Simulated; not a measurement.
# Sb2Te3, PBE: a self-consistent calculation at fixed positions

Program: an electronic-structure code (development build), plane waves with its own PAW datasets. The cell is strained, with displaced atoms. It was generated, and needn't be a real material. It carries a charge of -1 e.

## Input

Lengths are in Å, energies in eV and positions fractional. Keys for the starting density, mixing and convergence are left out.

```yaml
crystal:
  lattice:
    - [2.114664, 3.643006, 0.00176]
    - [-2.08718, 3.627138, -0.004558]
    - [0.005882, -2.427228, 9.907559]
  atoms:
    - { symbol: Sb, position: [0.404416, 0.401732, 0.193818], spin: 0.2 }
    - { symbol: Sb, position: [0.618682, 0.588724, 0.802077], spin: 0.2 }
    - { symbol: Te, position: [0.767153, 0.813177, 0.372373], spin: 0.2 }
    - { symbol: Te, position: [0.226328, 0.20346, 0.63291], spin: 0.2 }
    - { symbol: Te, position: [0.002244, 0.015128, 0.99885], spin: 0.2 }
kpoints:
  mp_grid: { grid: [5, 5, 2], shift: [0.5, 0.5, 0.5] }
magnetization:
  spin_polarized: true
scf:
  occupations: { method: fermi_dirac, width: 0.0846 }
hamiltonian:
  pseudopotentials: { kind: paw }
  xc: pbe
basis:
  ecutwfc: 420
total_charge: -1.0
```

## Result

- Free energy: -33898.3743 eV per cell, -6779.6749 eV per atom (its zero depends on the PAW datasets)
- Energy extrapolated to zero smearing: -33898.3309 eV per cell
- Valence electrons: 79
- k-points at the start of the run: 25
- Spin: collinear, with every site's spin moment under 0.01 μB

Electrons near each atom are the smooth valence density's integral over a sphere (radii in Å: Sb 1.40, Te 1.40). The spheres may overlap, only waves up to 11 Å⁻¹ are summed, and the values aren't ionic charges.

| Atom | Electrons |
|---|---|
| Sb 1 | 13.09 |
| Sb 2 | 13.11 |
| Te 3 | 14.14 |
| Te 4 | 14.16 |
| Te 5 | 14.19 |

Long-wave Fourier components of the smooth valence density, as the integral over the cell of the density times exp(-iG·r), in electrons:

| h k l | d, Å | Re | Im |
|---|---|---|---|
| 0 0 1 | 9.907 | 3.88 | 0.56 |
| 0 0 2 | 4.953 | -7.40 | -0.22 |
| 1 0 0 | 3.624 | -2.19 | 1.04 |
| 1 1 -1 | 3.608 | 0.63 | -0.46 |
| 0 1 0 | 3.598 | 1.23 | -1.89 |
| 1 0 -1 | 3.543 | -0.15 | -1.41 |
| 1 1 0 | 3.530 | -2.30 | -0.81 |
| 0 1 -1 | 3.525 | -4.08 | -0.31 |
| 0 0 3 | 3.302 | 9.61 | -1.19 |
| 1 0 1 | 3.279 | 6.90 | 0.93 |
| 1 1 -2 | 3.266 | 4.57 | -0.14 |
| 0 1 1 | 3.255 | 4.08 | -2.15 |
| 1 0 -2 | 3.107 | 46.7 | -1.03 |
| 1 1 1 | 3.100 | 45.9 | -2.40 |

This state isn't known to be the ground state.
